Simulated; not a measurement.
# CBrI2, B3LYP5: a self-consistent calculation at fixed positions

Program: an electronic-structure code (development build), plane waves with its own PAW datasets. The system is an isolated atom, molecule or cluster in a periodic box.

## Input

Lengths are in Å, energies in eV and positions fractional. Keys for the starting density, mixing and convergence are left out.

```yaml
crystal:
  lattice:
    - [11.583338, 0.0, 0.0]
    - [0.0, 11.583338, 0.0]
    - [0.0, 0.0, 11.583338]
  atoms:
    - { symbol: C, position: [0.5, 0.5, 0.5] }
    - { symbol: Br, position: [0.642020243, 0.5, 0.558344303] }
    - { symbol: I, position: [0.420906325, 0.636994264, 0.564986023] }
    - { symbol: I, position: [0.420906325, 0.363005736, 0.564986023] }
kpoints:
  mp_grid: { grid: [1, 1, 1], shift: [0, 0, 0] }
magnetization:
  spin_polarized: false
scf:
  occupations: { method: cold, width: 0.0358 }
hamiltonian:
  pseudopotentials: { kind: paw }
  xc: b3lyp5
basis:
  ecutwfc: 420
```

## Result

- Free energy: -18081.9125 eV per cell, -4520.4781 eV per atom (its zero depends on the PAW datasets)
- Valence electrons: 45
- k-points at the start of the run: 1
- Spin: not polarised

Electrons near each atom are the smooth valence density's integral over a sphere (radii in Å: C 1.06, Br 1.40, I 1.40). The spheres may overlap, only waves up to 11 Å⁻¹ are summed, and the values aren't ionic charges.

| Atom | Electrons |
|---|---|
| C 1 | 4.08 |
| Br 2 | 6.40 |
| I 3 | 15.26 |
| I 4 | 15.26 |

Long-wave Fourier components of the smooth valence density, as its integral over the cell times exp(-iG·r), in electrons:

| h k l | d, Å | Re | Im |
|---|---|---|---|
| 0 0 1 | 11.583 | -39.9 | 15.2 |
| 0 1 0 | 11.583 | -31.7 | 0.00 |
| 1 0 0 | 11.583 | -36.6 | -10.4 |
| 0 1 1 | 8.191 | 28.1 | -10.3 |
| 0 1 -1 | 8.191 | 28.1 | 10.3 |
| 1 0 1 | 8.191 | 36.7 | -3.09 |
| 1 0 -1 | 8.191 | 28.4 | 21.4 |
| 1 1 0 | 8.191 | 25.5 | 4.97 |
| 1 -1 0 | 8.191 | 25.5 | 4.97 |
| 1 1 1 | 6.688 | -24.8 | 3.75 |
| 1 1 -1 | 6.688 | -20.6 | -12.5 |
| 1 -1 1 | 6.688 | -24.8 | 3.75 |
| 1 -1 -1 | 6.688 | -20.6 | -12.5 |
| 0 0 2 | 5.792 | 27.3 | -24.6 |

This state isn't known to be the ground state.
